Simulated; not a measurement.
# B4Bi4Zn2, a composed functional: a self-consistent calculation at fixed positions

Program: an electronic-structure code (development build), plane waves with its own PAW datasets. The cell is a known structure type with other elements put in, then strained and with its atoms displaced. It was generated, and needn't be a real material.

## Input

Lengths are in Å, energies in eV and positions fractional. Keys for the starting density, mixing and convergence are left out.

```yaml
crystal:
  lattice:
    - [-0.203112, -0.153534, 6.144603]
    - [5.830698, -3.229289, 2.945919]
    - [6.013389, 3.189106, -3.356354]
  atoms:
    - { symbol: B, position: [0.299256, 0.047511, 0.655788] }
    - { symbol: B, position: [0.696191, 0.931702, 0.367157] }
    - { symbol: B, position: [0.24591, 0.665718, 0.111275] }
    - { symbol: B, position: [0.829296, 0.308717, 0.954601] }
    - { symbol: Bi, position: [0.263153, 0.831797, 0.393813] }
    - { symbol: Bi, position: [0.732501, 0.156974, 0.625224] }
    - { symbol: Bi, position: [0.275167, 0.399106, 0.86444] }
    - { symbol: Bi, position: [0.751472, 0.634491, 0.160997] }
    - { symbol: Zn, position: [0.350266, 0.500963, 0.556327] }
    - { symbol: Zn, position: [0.680172, 0.523177, 0.467769] }
kpoints:
  mp_grid: { grid: [4, 3, 3], shift: [0.5, 0.5, 0.0] }
magnetization:
  spin_polarized: false
scf:
  occupations: { method: gaussian, width: 0.0591 }
  lower_state_search: "off"
hamiltonian:
  pseudopotentials: { kind: paw }
  xc: { exchange: r2scan, correlation: pbesol }
basis:
  ecutwfc: 500
```

## Result

- Free energy: -56972.9634 eV per cell, -5697.2963 eV per atom (its zero depends on the PAW datasets)
- Energy extrapolated to zero smearing: -56972.9587 eV per cell
- Valence electrons: 96
- k-points at the start of the run: 18
- Spin: not polarised

Electrons near each atom are the smooth valence density's integral over a sphere (radii in Å: B 1.15, Bi 1.40, Zn 1.40). The spheres may overlap, only waves up to 11 Å⁻¹ are summed, and the values aren't ionic charges.

| Atom | Electrons |
|---|---|
| B 1 | 2.02 |
| B 2 | 2.05 |
| B 3 | 2.23 |
| B 4 | 2.12 |
| Bi 5 | 13.20 |
| Bi 6 | 12.93 |
| Bi 7 | 12.73 |
| Bi 8 | 12.75 |
| Zn 9 | 12.28 |
| Zn 10 | 11.92 |

Long-wave Fourier components of the smooth valence density, as its integral over the cell times exp(-iG·r), in electrons:

| h k l | d, Å | Re | Im |
|---|---|---|---|
| 0 1 1 | 5.912 | 26.3 | -3.74 |
| 1 0 -1 | 5.598 | 3.36 | 0.94 |
| 0 1 0 | 5.553 | -23.9 | 4.04 |
| 0 0 1 | 5.511 | -22.7 | 0.81 |
| 1 1 0 | 5.296 | 14.3 | 1.31 |
| 1 1 -1 | 4.494 | -1.68 | -0.77 |
| 1 0 0 | 4.272 | -13.8 | 0.78 |
| 1 0 -2 | 3.654 | -29.6 | -2.80 |
| 1 -1 -1 | 3.554 | 24.3 | 2.45 |
| 1 2 0 | 3.505 | 21.7 | -2.23 |
| 1 -1 -2 | 3.422 | -0.20 | 0.66 |
| 1 1 1 | 3.378 | -40.8 | 6.84 |
| 0 2 1 | 3.349 | -15.9 | 8.08 |
| 0 1 2 | 3.321 | -14.8 | 0.46 |

This state isn't known to be the ground state.
